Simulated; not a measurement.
# Mn2Ge2Ca2, PBEsol: a self-consistent calculation at fixed positions

Program: an electronic-structure code (development build), plane waves with its own PAW datasets. The cell is a known structure type with other elements put in, then strained and with its atoms displaced. It was generated, and needn't be a real material.

## Input

Lengths are in Å, energies in eV and positions fractional. Keys for the starting density, mixing and convergence are left out.

```yaml
crystal:
  lattice:
    - [4.279113, -0.015799, -0.008894]
    - [-0.015799, 4.299802, -0.039001]
    - [-0.01489, -0.065295, 7.305542]
  atoms:
    - { symbol: Mn, position: [0.011237, 0.012737, 0.005335] }
    - { symbol: Mn, position: [0.498475, 0.478943, 0.998477] }
    - { symbol: Ge, position: [0.00707, 0.50578, 0.739756] }
    - { symbol: Ge, position: [0.493907, 0.012673, 0.268277] }
    - { symbol: Ca, position: [0.990354, 0.503609, 0.167485] }
    - { symbol: Ca, position: [0.481711, 0.008128, 0.820557] }
kpoints:
  mp_grid: { grid: [4, 4, 3], shift: [0.0, 0.0, 0.5] }
magnetization:
  spin_polarized: false
scf:
  occupations: { method: gaussian, width: 0.2064 }
  lower_state_search: "off"
hamiltonian:
  pseudopotentials: { kind: paw }
  xc: pbesol
basis:
  ecutwfc: 420
```

## Result

- Free energy: -19826.8797 eV per cell, -3304.4800 eV per atom (its zero depends on the PAW datasets)
- Energy extrapolated to zero smearing: -19826.7551 eV per cell
- Valence electrons: 78
- k-points at the start of the run: 26
- Spin: not polarised

Electrons near each atom are the smooth valence density's integral over a sphere (radii in Å: Mn 1.40, Ge 1.40, Ca 1.40). The spheres may overlap, only waves up to 11 Å⁻¹ are summed, and the values aren't ionic charges.

| Atom | Electrons |
|---|---|
| Mn 1 | 14.56 |
| Mn 2 | 14.58 |
| Ge 3 | 12.73 |
| Ge 4 | 12.70 |
| Ca 5 | 9.02 |
| Ca 6 | 8.94 |

Long-wave Fourier components of the smooth valence density, as the integral over the cell of the density times exp(-iG·r), in electrons:

| h k l | d, Å | Re | Im |
|---|---|---|---|
| 0 0 1 | 7.305 | 33.9 | 0.03 |
| 0 1 0 | 4.299 | 0.02 | -3.35 |
| 1 0 0 | 4.279 | 0.01 | -2.34 |
| 0 1 -1 | 3.735 | -0.10 | 7.74 |
| 1 0 -1 | 3.699 | -0.12 | -10.3 |
| 1 0 1 | 3.685 | 2.03 | 8.27 |
| 0 1 1 | 3.676 | -1.74 | -12.7 |
| 0 0 2 | 3.652 | -5.19 | -0.06 |
| 1 -1 0 | 3.044 | -9.62 | -3.66 |
| 1 1 0 | 3.022 | -9.81 | 0.52 |
| 1 -1 1 | 2.820 | 15.9 | -2.13 |
| 0 1 -2 | 2.809 | -0.92 | -12.9 |
| 1 1 -1 | 2.808 | 16.7 | 0.01 |
| 1 -1 -1 | 2.800 | 17.3 | -1.16 |

This state isn't known to be the ground state. Spin polarisation was switched off, and a magnetic state may lie much lower.
